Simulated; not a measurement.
# RbCl6SeCs2, r2SCAN: a self-consistent calculation at fixed positions

Program: an electronic-structure code (development build), plane waves with its own PAW datasets. The cell is a known structure type with other elements put in, at an estimated volume. It was generated, and needn't be a real material.

## Input

Lengths are in Å, energies in eV and positions fractional. Keys for the starting density, mixing and convergence are left out.

```yaml
crystal:
  lattice:
    - [0.0, 5.424488, 5.424488]
    - [5.424488, 0.0, 5.424488]
    - [5.424488, 5.424488, 0.0]
  atoms:
    - { symbol: Rb, position: [0.5, 0.5, 0.5] }
    - { symbol: Cl, position: [0.77, 0.23, 0.23] }
    - { symbol: Cl, position: [0.23, 0.77, 0.23] }
    - { symbol: Cl, position: [0.23, 0.77, 0.77] }
    - { symbol: Cl, position: [0.77, 0.23, 0.77] }
    - { symbol: Cl, position: [0.23, 0.23, 0.77] }
    - { symbol: Cl, position: [0.77, 0.77, 0.23] }
    - { symbol: Se, position: [0.0, 0.0, 0.0] }
    - { symbol: Cs, position: [0.25, 0.25, 0.25] }
    - { symbol: Cs, position: [0.75, 0.75, 0.75] }
kpoints:
  mp_grid: { grid: [3, 3, 3], shift: [0.0, 0.0, 0.0] }
magnetization:
  spin_polarized: false
scf:
  occupations: { method: fermi_dirac }
  lower_state_search: "off"
hamiltonian:
  pseudopotentials: { kind: paw }
  xc: r2scan
basis:
  ecutwfc: 500
```

## Result

- Free energy: -26642.7870 eV per cell, -2664.2787 eV per atom (its zero depends on the PAW datasets)
- Energy extrapolated to zero smearing: -26642.6822 eV per cell
- Valence electrons: 85
- k-points at the start of the run: 4
- Spin: not polarised

Electrons near each atom are the smooth valence density's integral over a sphere (radii in Å: Rb 1.40, Cl 1.28, Se 1.40, Cs 1.40). The spheres may overlap, only waves up to 11 Å⁻¹ are summed, and the values aren't ionic charges.

| Atom | Electrons |
|---|---|
| Rb 1 | 7.57 |
| Cl 2 | 6.21 |
| Cl 3 | 6.21 |
| Cl 4 | 6.21 |
| Cl 5 | 6.21 |
| Cl 6 | 6.21 |
| Cl 7 | 6.21 |
| Se 8 | 14.73 |
| Cs 9 | 6.67 |
| Cs 10 | 6.67 |

Long-wave Fourier components of the smooth valence density, as its integral over the cell times exp(-iG·r), in electrons:

| h k l | d, Å | Re | Im |
|---|---|---|---|
| 0 0 1 | 6.264 | 11.5 | 0.00 |
| 0 1 0 | 6.264 | 11.5 | 0.00 |
| 1 0 0 | 6.264 | 11.5 | 0.00 |
| 1 1 1 | 6.264 | 11.5 | 0.00 |
| 0 1 1 | 5.425 | 20.1 | 0.00 |
| 1 0 1 | 5.425 | 20.1 | 0.00 |
| 1 1 0 | 5.425 | 20.1 | 0.00 |
| 1 2 1 | 3.836 | 17.6 | 0.00 |
| 2 1 1 | 3.836 | 17.6 | 0.00 |
| 0 1 -1 | 3.836 | 17.6 | 0.00 |
| 1 0 -1 | 3.836 | 17.6 | 0.00 |
| 1 1 2 | 3.836 | 17.6 | 0.00 |
| 1 -1 0 | 3.836 | 17.6 | 0.00 |
| 0 1 2 | 3.271 | 5.63 | 0.00 |

This state isn't known to be the ground state.
